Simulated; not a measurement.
# Pb2Rh2, PBEsol: a self-consistent calculation at fixed positions

Program: an electronic-structure code (development build), plane waves with its own PAW datasets. The cell is a known structure type with other elements put in, at an estimated volume. It was generated, and needn't be a real material.

## Input

Lengths are in Å, energies in eV and positions fractional. Keys for the starting density, mixing and convergence are left out.

```yaml
crystal:
  lattice:
    - [4.19637314, 0.0, 0.0]
    - [0.0, 4.19637314, 0.0]
    - [0.0, 0.0, 5.26913021]
  atoms:
    - { symbol: Pb, position: [0.0, 0.5, 0.24] }
    - { symbol: Pb, position: [0.5, 0.0, 0.76] }
    - { symbol: Rh, position: [0.0, 0.0, 0.0] }
    - { symbol: Rh, position: [0.5, 0.5, 0.0] }
kpoints:
  mp_grid: { grid: [4, 4, 4], shift: [0.5, 0.5, 0.5] }
magnetization:
  spin_polarized: false
scf:
  occupations: { method: fermi_dirac }
  lower_state_search: "off"
hamiltonian:
  pseudopotentials: { kind: paw }
  xc: pbesol
basis:
  ecutwfc: 420
```

## Result

- Free energy: -36184.0940 eV per cell, -9046.0235 eV per atom (its zero depends on the PAW datasets)
- Energy extrapolated to zero smearing: -36184.0558 eV per cell
- Valence electrons: 62
- k-points at the start of the run: 6
- Spin: not polarised

Electrons near each atom are the smooth valence density's integral over a sphere (radii in Å: Pb 1.40, Rh 1.40). The spheres may overlap, only waves up to 11 Å⁻¹ are summed, and the values aren't ionic charges.

| Atom | Electrons |
|---|---|
| Pb 1 | 12.51 |
| Pb 2 | 12.51 |
| Rh 3 | 16.71 |
| Rh 4 | 16.71 |

Long-wave Fourier components of the smooth valence density, as its integral over the cell times exp(-iG·r), in electrons:

| h k l | d, Å | Re | Im |
|---|---|---|---|
| 0 0 1 | 5.269 | 30.4 | 0.00 |
| 0 1 1 | 3.283 | 0.00 | 16.2 |
| 0 1 -1 | 3.283 | 0.00 | -16.2 |
| 1 0 1 | 3.283 | 0.00 | -16.2 |
| 1 0 -1 | 3.283 | 0.00 | 16.2 |
| 1 1 0 | 2.967 | 6.56 | 0.00 |
| 1 -1 0 | 2.967 | 6.56 | 0.00 |
| 0 0 2 | 2.635 | 6.07 | 0.00 |
| 1 1 1 | 2.586 | 17.8 | 0.00 |
| 1 1 -1 | 2.586 | 17.8 | 0.00 |
| 1 -1 1 | 2.586 | 17.8 | 0.00 |
| 1 -1 -1 | 2.586 | 17.8 | 0.00 |
| 0 1 2 | 2.231 | 0.00 | 1.35 |
| 0 1 -2 | 2.231 | 0.00 | -1.35 |

This state isn't known to be the ground state.
